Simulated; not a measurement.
# Sb4Te4Se2, r2SCAN: a self-consistent calculation at fixed positions

Program: an electronic-structure code (development build), plane waves with its own PAW datasets. The cell is strained, with displaced atoms. It was generated, and needn't be a real material.

## Input

Lengths are in Å, energies in eV and positions fractional. Keys for the starting density, mixing and convergence are left out.

```yaml
crystal:
  lattice:
    - [6.323726, 3.653341, 0.003316]
    - [-2.107194, 3.652103, 0.003722]
    - [2.107425, 1.227742, 10.03688]
  atoms:
    - { symbol: Sb, position: [0.132643, 0.540328, 0.169682] }
    - { symbol: Sb, position: [0.615132, 0.942713, 0.17917] }
    - { symbol: Sb, position: [0.391831, 0.98415, 0.828764] }
    - { symbol: Sb, position: [0.875887, 0.549548, 0.837674] }
    - { symbol: Te, position: [0.172159, 0.023872, 0.37539] }
    - { symbol: Te, position: [0.715843, 0.490425, 0.371923] }
    - { symbol: Te, position: [0.289371, 0.444119, 0.629278] }
    - { symbol: Te, position: [0.770377, 0.02199, 0.641731] }
    - { symbol: Se, position: [0.988811, 0.992452, 0.987236] }
    - { symbol: Se, position: [0.524386, 0.513538, 0.994564] }
kpoints:
  mp_grid: { grid: [3, 4, 2], shift: [0.0, 0.5, 0.0] }
magnetization:
  spin_polarized: false
scf:
  occupations: { method: fermi_dirac }
  lower_state_search: "off"
hamiltonian:
  pseudopotentials: { kind: paw }
  xc: r2scan
basis:
  ecutwfc: 500
```

## Result

- Free energy: -64932.4271 eV per cell, -6493.2427 eV per atom (its zero depends on the PAW datasets)
- Energy extrapolated to zero smearing: -64932.4132 eV per cell
- Valence electrons: 156
- k-points at the start of the run: 12
- Spin: not polarised

Electrons near each atom are the smooth valence density's integral over a sphere (radii in Å: Sb 1.40, Te 1.40, Se 1.40). The spheres may overlap, only waves up to 11 Å⁻¹ are summed, and the values aren't ionic charges.

| Atom | Electrons |
|---|---|
| Sb 1 | 12.83 |
| Sb 2 | 12.84 |
| Sb 3 | 12.86 |
| Sb 4 | 12.92 |
| Te 5 | 13.96 |
| Te 6 | 13.97 |
| Te 7 | 13.97 |
| Te 8 | 14.02 |
| Se 9 | 15.00 |
| Se 10 | 15.03 |

Long-wave Fourier components of the smooth valence density, as the integral over the cell of the density times exp(-iG·r), in electrons:

| h k l | d, Å | Re | Im |
|---|---|---|---|
| 0 0 1 | 10.036 | 16.5 | 2.30 |
| 1 0 0 | 7.096 | 0.22 | 4.91 |
| 1 0 1 | 6.573 | -2.36 | 0.28 |
| 1 0 -1 | 5.239 | 0.03 | 5.53 |
| 0 0 2 | 5.018 | -2.57 | 4.62 |
| 1 0 2 | 4.648 | -1.45 | 6.43 |
| 0 1 0 | 4.216 | 0.65 | 4.60 |
| 0 1 1 | 3.890 | 3.47 | 14.5 |
| 0 1 -1 | 3.885 | -5.02 | 9.42 |
| 1 0 -2 | 3.705 | 5.57 | -4.62 |
| 2 0 1 | 3.625 | -1.67 | 2.33 |
| 1 1 0 | 3.625 | 1.71 | 0.02 |
| 1 -1 0 | 3.625 | 12.0 | -0.20 |
| 1 1 1 | 3.551 | -5.57 | -4.04 |

This state isn't known to be the ground state.
